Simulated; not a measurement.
# BrLa, r2SCAN: a self-consistent calculation at fixed positions

Program: an electronic-structure code (development build), plane waves with its own PAW datasets. The cell is a known structure type with other elements put in, then strained and with its atoms displaced. It was generated, and needn't be a real material.

## Input

Lengths are in Å, energies in eV and positions fractional. Keys for the starting density, mixing and convergence are left out.

```yaml
crystal:
  lattice:
    - [0.03762, 3.212119, 3.31156]
    - [3.208736, 0.058764, 3.290416]
    - [3.326676, 3.308916, -0.059176]
  atoms:
    - { symbol: Br, position: [0.99541, 0.031154, 0.023193] }
    - { symbol: La, position: [0.516485, 0.482535, 0.488422] }
kpoints:
  mp_grid: { grid: [5, 5, 5], shift: [0.0, 0.5, 0.5] }
magnetization:
  spin_polarized: false
scf:
  occupations: { method: fermi_dirac }
  lower_state_search: "off"
hamiltonian:
  pseudopotentials: { kind: paw }
  xc: r2scan
basis:
  ecutwfc: 500
```

## Result

- Free energy: -9060.0070 eV per cell, -4530.0035 eV per atom (its zero depends on the PAW datasets)
- Energy extrapolated to zero smearing: -9059.9774 eV per cell
- Valence electrons: 18
- k-points at the start of the run: 63
- Spin: not polarised

Electrons near each atom are the smooth valence density's integral over a sphere (radii in Å: Br 1.40, La 1.40). The spheres may overlap, only waves up to 11 Å⁻¹ are summed, and the values aren't ionic charges.

| Atom | Electrons |
|---|---|
| Br 1 | 6.14 |
| La 2 | 8.18 |

Long-wave Fourier components of the smooth valence density, as its integral over the cell times exp(-iG·r), in electrons:

| h k l | d, Å | Re | Im |
|---|---|---|---|
| 0 0 1 | 3.881 | -1.63 | -1.04 |
| 1 1 1 | 3.790 | -1.70 | -1.71 |
| 1 0 0 | 3.728 | -1.45 | 0.69 |
| 0 1 0 | 3.697 | -1.49 | -1.38 |
| 1 1 0 | 3.330 | 7.96 | -0.53 |
| 0 1 1 | 3.245 | 7.39 | -0.25 |
| 1 0 1 | 3.228 | 7.60 | -0.50 |
| 1 0 -1 | 2.353 | 3.93 | -0.14 |
| 1 1 2 | 2.345 | 3.77 | -0.34 |
| 0 1 -1 | 2.330 | 3.89 | 0.01 |
| 2 1 1 | 2.305 | 3.71 | -0.47 |
| 1 2 1 | 2.297 | 3.50 | -0.29 |
| 1 -1 0 | 2.236 | 3.32 | -0.15 |
| 1 1 -1 | 2.026 | -0.71 | 0.12 |

This state isn't known to be the ground state.
